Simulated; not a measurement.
# Re2, a composed functional: a self-consistent calculation at fixed positions

Program: an electronic-structure code (development build), plane waves with its own PAW datasets. The cell matches entry 9008512 of the Crystallography Open Database, at 1.034 times its volume per atom.

## Input

Lengths are in Å, energies in eV and positions fractional. Keys for the starting density, mixing and convergence are left out.

```yaml
crystal:
  lattice:
    - [2.79193952, 0.0, 0.0]
    - [-1.39596976, 2.41788758, 0.0]
    - [0.0, 0.0, 4.50848477]
  atoms:
    - { symbol: Re, position: [0.33333, 0.66667, 0.25] }
    - { symbol: Re, position: [0.66666, 0.33333, 0.75] }
kpoints:
  mp_grid: { grid: [7, 7, 4], shift: [0.0, 0.0, 0.0] }
magnetization:
  spin_polarized: false
scf:
  occupations: { method: fermi_dirac }
  lower_state_search: "off"
hamiltonian:
  pseudopotentials: { kind: paw }
  xc:
    exchange: { pbe: { weight: 1.0, kappa: 1.07, mu: 0.18 } }
    correlation: pbe
basis:
  ecutwfc: 420
```

## Result

- Free energy: -21627.5063 eV per cell, -10813.7531 eV per atom (its zero depends on the PAW datasets)
- Energy extrapolated to zero smearing: -21627.4711 eV per cell
- Valence electrons: 30
- k-points at the start of the run: 24
- Spin: not polarised

Electrons near each atom are the smooth valence density's integral over a sphere (radii in Å: Re 1.40). The spheres may overlap, only waves up to 11 Å⁻¹ are summed, and the values aren't ionic charges.

| Atom | Electrons |
|---|---|
| Re 1 | 13.86 |
| Re 2 | 13.86 |

Long-wave Fourier components of the smooth valence density, as its integral over the cell times exp(-iG·r), in electrons:

| h k l | d, Å | Re | Im |
|---|---|---|---|
| 0 1 0 | 2.418 | -6.20 | 0.00 |
| 1 0 0 | 2.418 | -6.20 | 0.00 |
| 1 -1 0 | 2.418 | -6.20 | 0.00 |
| 0 0 2 | 2.254 | -11.1 | 0.00 |
| 0 1 1 | 2.131 | 8.75 | 0.00 |
| 0 1 -1 | 2.131 | -8.75 | 0.00 |
| 1 0 1 | 2.131 | -8.75 | 0.00 |
| 1 0 -1 | 2.131 | 8.75 | 0.00 |
| 1 -1 1 | 2.131 | 8.75 | 0.00 |
| 1 -1 -1 | 2.131 | -8.75 | 0.00 |
| 0 1 2 | 1.649 | 2.96 | 0.00 |
| 0 1 -2 | 1.649 | 2.96 | 0.00 |
| 1 0 2 | 1.649 | 2.96 | 0.00 |
| 1 0 -2 | 1.649 | 2.96 | 0.00 |

This state isn't known to be the ground state.
